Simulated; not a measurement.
# SrAs2Ag4, PBE: a self-consistent calculation at fixed positions

Program: an electronic-structure code (development build), plane waves with its own PAW datasets. The cell is a known structure type with other elements put in, then strained and with its atoms displaced. It was generated, and needn't be a real material.

## Input

Lengths are in Å, energies in eV and positions fractional. Keys for the starting density, mixing and convergence are left out.

```yaml
crystal:
  lattice:
    - [2.246552, 3.936386, -0.008311]
    - [-2.127568, 3.867691, -0.031839]
    - [0.0041, -2.644473, 8.483755]
  atoms:
    - { symbol: Sr, position: [0.026394, 0.01175, 0.001037] }
    - { symbol: As, position: [0.248961, 0.246093, 0.747243] }
    - { symbol: As, position: [0.727931, 0.776088, 0.262123] }
    - { symbol: Ag, position: [0.127237, 0.175337, 0.436769] }
    - { symbol: Ag, position: [0.876833, 0.850469, 0.576667] }
    - { symbol: Ag, position: [0.429408, 0.419809, 0.312857] }
    - { symbol: Ag, position: [0.548076, 0.581533, 0.680671] }
kpoints:
  mp_grid: { grid: [5, 5, 2], shift: [0.0, 0.5, 0.5] }
magnetization:
  spin_polarized: false
scf:
  occupations: { method: cold, width: 0.0339 }
  lower_state_search: "off"
hamiltonian:
  pseudopotentials: { kind: paw }
  xc: pbe
basis:
  ecutwfc: 420
```

## Result

- Free energy: -43620.0321 eV per cell, -6231.4332 eV per atom (its zero depends on the PAW datasets)
- Energy extrapolated to zero smearing: -43620.0318 eV per cell
- Valence electrons: 116
- k-points at the start of the run: 25
- Spin: not polarised

Electrons near each atom are the smooth valence density's integral over a sphere (radii in Å: Sr 1.40, As 1.40, Ag 1.40). The spheres may overlap, only waves up to 11 Å⁻¹ are summed, and the values aren't ionic charges.

| Atom | Electrons |
|---|---|
| Sr 1 | 7.99 |
| As 2 | 14.16 |
| As 3 | 14.18 |
| Ag 4 | 18.19 |
| Ag 5 | 18.22 |
| Ag 6 | 18.26 |
| Ag 7 | 18.25 |

Long-wave Fourier components of the smooth valence density, as its integral over the cell times exp(-iG·r), in electrons:

| h k l | d, Å | Re | Im |
|---|---|---|---|
| 0 0 1 | 8.470 | -39.5 | 1.06 |
| 0 0 2 | 4.235 | -18.9 | -1.15 |
| 1 1 -1 | 3.861 | -3.68 | -3.62 |
| 1 0 0 | 3.824 | -2.24 | -3.28 |
| 1 1 0 | 3.718 | -5.67 | 0.42 |
| 0 1 0 | 3.716 | -2.32 | -1.69 |
| 1 0 -1 | 3.694 | -6.23 | -2.48 |
| 0 1 -1 | 3.624 | 2.66 | 0.09 |
| 1 1 -2 | 3.340 | 5.92 | 0.50 |
| 1 0 1 | 3.309 | 2.24 | 1.54 |
| 0 1 1 | 3.218 | 1.21 | 0.22 |
| 1 1 1 | 3.079 | 12.4 | 0.51 |
| 1 0 -2 | 3.070 | 14.6 | -0.22 |
| 0 1 -2 | 3.046 | 2.19 | -0.58 |

This state isn't known to be the ground state.
